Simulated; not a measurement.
# Co2TaGa, r2SCAN: a self-consistent calculation at fixed positions

Program: an electronic-structure code (development build), plane waves with its own PAW datasets. The cell is strained, with displaced atoms. It was generated, and needn't be a real material.

## Input

Lengths are in Å, energies in eV and positions fractional. Keys for the starting density, mixing and convergence are left out.

```yaml
crystal:
  lattice:
    - [0.059582, 2.935063, 2.912289]
    - [2.926395, 0.058338, 2.913533]
    - [2.978553, 2.988465, 0.00618]
  atoms:
    - { symbol: Co, position: [0.253941, 0.253971, 0.244031] }
    - { symbol: Co, position: [0.748894, 0.754222, 0.754628] }
    - { symbol: Ta, position: [0.50146, 0.503465, 0.494606] }
    - { symbol: Ga, position: [0.993825, 0.003526, 0.02482] }
kpoints:
  mp_grid: { grid: [5, 5, 5], shift: [0.5, 0.5, 0.5] }
magnetization:
  spin_polarized: false
scf:
  occupations: { method: gaussian, width: 0.013 }
  lower_state_search: "off"
hamiltonian:
  pseudopotentials: { kind: paw }
  xc: r2scan
basis:
  ecutwfc: 500
```

## Result

- Free energy: -23998.4208 eV per cell, -5999.6052 eV per atom (its zero depends on the PAW datasets)
- Energy extrapolated to zero smearing: -23998.4206 eV per cell
- Valence electrons: 60
- k-points at the start of the run: 63
- Spin: not polarised

Electrons near each atom are the smooth valence density's integral over a sphere (radii in Å: Co 1.39, Ta 1.40, Ga 1.40). The spheres may overlap, only waves up to 11 Å⁻¹ are summed, and the values aren't ionic charges.

| Atom | Electrons |
|---|---|
| Co 1 | 17.21 |
| Co 2 | 17.21 |
| Ta 3 | 11.49 |
| Ga 4 | 12.61 |

Long-wave Fourier components of the smooth valence density, as the integral over the cell of the density times exp(-iG·r), in electrons:

| h k l | d, Å | Re | Im |
|---|---|---|---|
| 1 1 1 | 3.421 | 1.60 | -1.37 |
| 0 0 1 | 3.411 | 2.99 | -1.77 |
| 0 1 0 | 3.331 | 2.29 | -0.05 |
| 1 0 0 | 3.329 | 1.84 | 0.45 |
| 1 0 1 | 2.931 | -9.74 | -0.78 |
| 0 1 1 | 2.921 | -9.81 | -0.98 |
| 1 1 0 | 2.910 | -9.67 | 0.82 |
| 1 1 2 | 2.110 | 30.7 | -2.48 |
| 2 1 1 | 2.067 | 30.4 | -1.51 |
| 1 2 1 | 2.064 | 30.3 | -2.31 |
| 0 1 -1 | 2.063 | 30.3 | 0.16 |
| 1 0 -1 | 2.059 | 30.2 | 0.96 |
| 1 -1 0 | 2.031 | 29.9 | 0.80 |
| 2 1 2 | 1.786 | 4.07 | -1.70 |

This state isn't known to be the ground state. Spin polarisation was switched off, and a magnetic state may lie much lower.
